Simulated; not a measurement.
# Cl2Cd2I2Se4, r2SCAN: a self-consistent calculation at fixed positions

Program: an electronic-structure code (development build), plane waves with its own PAW datasets. The cell is a known structure type with other elements put in, at an estimated volume. It was generated, and needn't be a real material.

## Input

Lengths are in Å, energies in eV and positions fractional. Keys for the starting density, mixing and convergence are left out.

```yaml
crystal:
  lattice:
    - [0.0, 4.140206, 0.0]
    - [6.745118, -2.070103, 0.0]
    - [0.154616, 0.0, -10.065875]
  atoms:
    - { symbol: Cl, position: [0.28679, 0.57358, 0.31286] }
    - { symbol: Cl, position: [0.71321, 0.42642, 0.68714] }
    - { symbol: Cd, position: [0.0, 0.0, 0.5] }
    - { symbol: Cd, position: [0.0, 0.0, 0.0] }
    - { symbol: I, position: [0.36088, 0.72176, 0.9234] }
    - { symbol: I, position: [0.63912, 0.27824, 0.0766] }
    - { symbol: Se, position: [0.92128, 0.84256, 0.25835] }
    - { symbol: Se, position: [0.07872, 0.15744, 0.74165] }
    - { symbol: Se, position: [0.35803, 0.71606, 0.55798] }
    - { symbol: Se, position: [0.64197, 0.28394, 0.44202] }
kpoints:
  mp_grid: { grid: [5, 3, 2], shift: [0.0, 0.0, 0.0] }
magnetization:
  spin_polarized: false
scf:
  occupations: { method: fermi_dirac }
  lower_state_search: "off"
hamiltonian:
  pseudopotentials: { kind: paw }
  xc: r2scan
basis:
  ecutwfc: 500
```

## Result

- Free energy: -55670.0329 eV per cell, -5567.0033 eV per atom (its zero depends on the PAW datasets)
- Energy extrapolated to zero smearing: -55669.8101 eV per cell
- Valence electrons: 152
- k-points at the start of the run: 16
- Spin: not polarised

Electrons near each atom are the smooth valence density's integral over a sphere (radii in Å: Cl 1.28, Cd 1.40, I 1.40, Se 1.40). The spheres may overlap, only waves up to 11 Å⁻¹ are summed, and the values aren't ionic charges.

| Atom | Electrons |
|---|---|
| Cl 1 | 6.01 |
| Cl 2 | 6.01 |
| Cd 3 | 18.66 |
| Cd 4 | 18.65 |
| I 5 | 15.06 |
| I 6 | 15.06 |
| Se 7 | 14.75 |
| Se 8 | 14.75 |
| Se 9 | 14.66 |
| Se 10 | 14.66 |

Long-wave Fourier components of the smooth valence density, as its integral over the cell times exp(-iG·r), in electrons:

| h k l | d, Å | Re | Im |
|---|---|---|---|
| 0 0 1 | 10.066 | -6.79 | 0.00 |
| 0 1 0 | 6.744 | 30.0 | 0.00 |
| 0 1 1 | 5.643 | 9.43 | 0.00 |
| 0 1 -1 | 5.564 | -1.13 | 0.00 |
| 0 0 2 | 5.033 | 35.3 | 0.00 |
| 0 1 2 | 4.064 | 8.22 | 0.00 |
| 0 1 -2 | 4.004 | 25.8 | 0.00 |
| 1 0 0 | 3.958 | 19.7 | 0.00 |
| 1 -1 0 | 3.958 | 19.7 | 0.00 |
| 1 0 1 | 3.689 | 19.2 | 0.00 |
| 1 -1 -1 | 3.689 | 19.2 | 0.00 |
| 1 0 -1 | 3.678 | -18.4 | 0.00 |
| 1 -1 1 | 3.678 | -18.4 | 0.00 |
| 0 2 0 | 3.372 | -17.4 | 0.00 |

This state isn't known to be the ground state.
